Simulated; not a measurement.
# ZrSrO3, r2SCAN: a self-consistent calculation at fixed positions

Program: an electronic-structure code (development build), plane waves with its own PAW datasets. The cell is a slab in vacuum. It was generated, and needn't be a real material.

## Input

Lengths are in Å, energies in eV and positions fractional. Keys for the starting density, mixing and convergence are left out.

```yaml
crystal:
  lattice:
    - [4.214034, 0.0, 0.0]
    - [-0.28893, -6.066055, 0.0]
    - [0.0, 0.0, 10.523849]
  atoms:
    - { symbol: Zr, position: [0.009471, 0.128254, 0.076582] }
    - { symbol: Sr, position: [0.506448, 0.607875, 0.068057] }
    - { symbol: O, position: [0.973577, 0.360179, 0.219082] }
    - { symbol: O, position: [0.004146, 0.863714, 0.224309] }
    - { symbol: O, position: [0.505818, 0.141675, 0.075121] }
kpoints:
  mp_grid: { grid: [4, 3, 1], shift: [0.5, 0.5, 0.0] }
magnetization:
  spin_polarized: false
scf:
  occupations: { method: fermi_dirac, width: 0.0352 }
  lower_state_search: "off"
hamiltonian:
  pseudopotentials: { kind: paw }
  xc: r2scan
basis:
  ecutwfc: 500
```

## Result

- Free energy: -9456.4820 eV per cell, -1891.2964 eV per atom (its zero depends on the PAW datasets)
- Energy extrapolated to zero smearing: -9456.4820 eV per cell
- Valence electrons: 40
- k-points at the start of the run: 6
- Spin: not polarised

Electrons near each atom are the smooth valence density's integral over a sphere (radii in Å: Zr 1.40, Sr 1.40, O 0.95). The spheres may overlap, only waves up to 11 Å⁻¹ are summed, and the values aren't ionic charges.

| Atom | Electrons |
|---|---|
| Zr 1 | 10.13 |
| Sr 2 | 7.90 |
| O 3 | 5.47 |
| O 4 | 5.39 |
| O 5 | 5.66 |

Long-wave Fourier components of the smooth valence density, as its integral over the cell times exp(-iG·r), in electrons:

| h k l | d, Å | Re | Im |
|---|---|---|---|
| 0 0 1 | 10.524 | 25.1 | -23.7 |
| 0 1 0 | 6.066 | 4.44 | -6.72 |
| 0 0 2 | 5.262 | 2.59 | -21.5 |
| 0 1 1 | 5.255 | 0.37 | -8.01 |
| 0 1 -1 | 5.255 | 6.64 | -3.49 |
| 1 0 0 | 4.209 | 6.77 | 0.71 |
| 0 1 2 | 3.975 | -3.44 | -6.26 |
| 0 1 -2 | 3.975 | 6.80 | 0.10 |
| 1 0 1 | 3.908 | -0.97 | -8.69 |
| 1 0 -1 | 3.908 | -2.34 | 8.95 |
| 1 -1 0 | 3.538 | 5.39 | 3.42 |
| 0 0 3 | 3.508 | -1.73 | -8.79 |
| 1 1 0 | 3.384 | 5.97 | -5.04 |
| 1 -1 1 | 3.353 | 6.03 | 1.46 |

This state isn't known to be the ground state.
